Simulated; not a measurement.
# W4, a composed functional: a self-consistent calculation at fixed positions

Program: an electronic-structure code (development build), plane waves with its own PAW datasets. The cell is a known structure type with other elements put in, then strained and with its atoms displaced. It was generated, and needn't be a real material.

## Input

Lengths are in Å, energies in eV and positions fractional. Keys for the starting density, mixing and convergence are left out.

```yaml
crystal:
  lattice:
    - [1.450316, 2.601111, -0.006478]
    - [-1.463568, 2.608762, 0.006103]
    - [-0.040743, -0.000701, 9.451219]
  atoms:
    - { symbol: W, position: [0.095429, 0.98028, 0.995711] }
    - { symbol: W, position: [0.053627, 0.928774, 0.502965] }
    - { symbol: W, position: [0.300307, 0.389162, 0.747256] }
    - { symbol: W, position: [0.685216, 0.687129, 0.257643] }
kpoints:
  mp_grid: { grid: [5, 5, 1], shift: [0, 0, 0] }
magnetization:
  spin_polarized: false
scf:
  occupations: { method: cold, width: 0.0569 }
hamiltonian:
  pseudopotentials: { kind: paw }
  xc:
    exchange: pbe
    correlation: pbe
    exx: { coeff: 0.277, omega: 0.24 }
basis:
  ecutwfc: 420
```

## Result

The hybrid ran on the mesh above. Its free energy and density were then corrected to a 7×7×2 mesh, by adding the change that a PBE run showed between the two meshes.

- Free energy: -41539.9979 eV per cell, -10384.9995 eV per atom (its zero depends on the PAW datasets)
- Valence electrons: 56
- k-points at the start of the run: 13
- Spin: not polarised

Electrons near each atom are the smooth valence density's integral over a sphere (radii in Å: W 1.40). The spheres may overlap, only waves up to 11 Å⁻¹ are summed, and the values aren't ionic charges.

| Atom | Electrons |
|---|---|
| W 1 | 12.27 |
| W 2 | 12.39 |
| W 3 | 12.38 |
| W 4 | 12.29 |

Long-wave Fourier components of the smooth valence density, as its integral over the cell times exp(-iG·r), in electrons:

| h k l | d, Å | Re | Im |
|---|---|---|---|
| 0 0 1 | 9.451 | -0.85 | 0.61 |
| 0 0 2 | 4.726 | 0.02 | 0.82 |
| 0 0 3 | 3.150 | 1.50 | 0.98 |
| 1 1 0 | 2.605 | 5.00 | -0.82 |
| 0 1 0 | 2.549 | 4.34 | 4.97 |
| 1 0 0 | 2.538 | 6.18 | -5.47 |
| 1 1 -1 | 2.511 | 8.98 | -5.27 |
| 1 1 1 | 2.511 | -9.78 | -1.08 |
| 0 1 1 | 2.465 | 9.28 | -3.84 |
| 0 1 -1 | 2.456 | -7.92 | -0.02 |
| 1 0 -1 | 2.455 | -11.0 | -2.14 |
| 1 0 1 | 2.446 | 9.84 | -0.73 |
| 0 0 4 | 2.363 | 20.4 | -0.45 |
| 1 1 -2 | 2.281 | 13.7 | -2.50 |

This state isn't known to be the ground state.
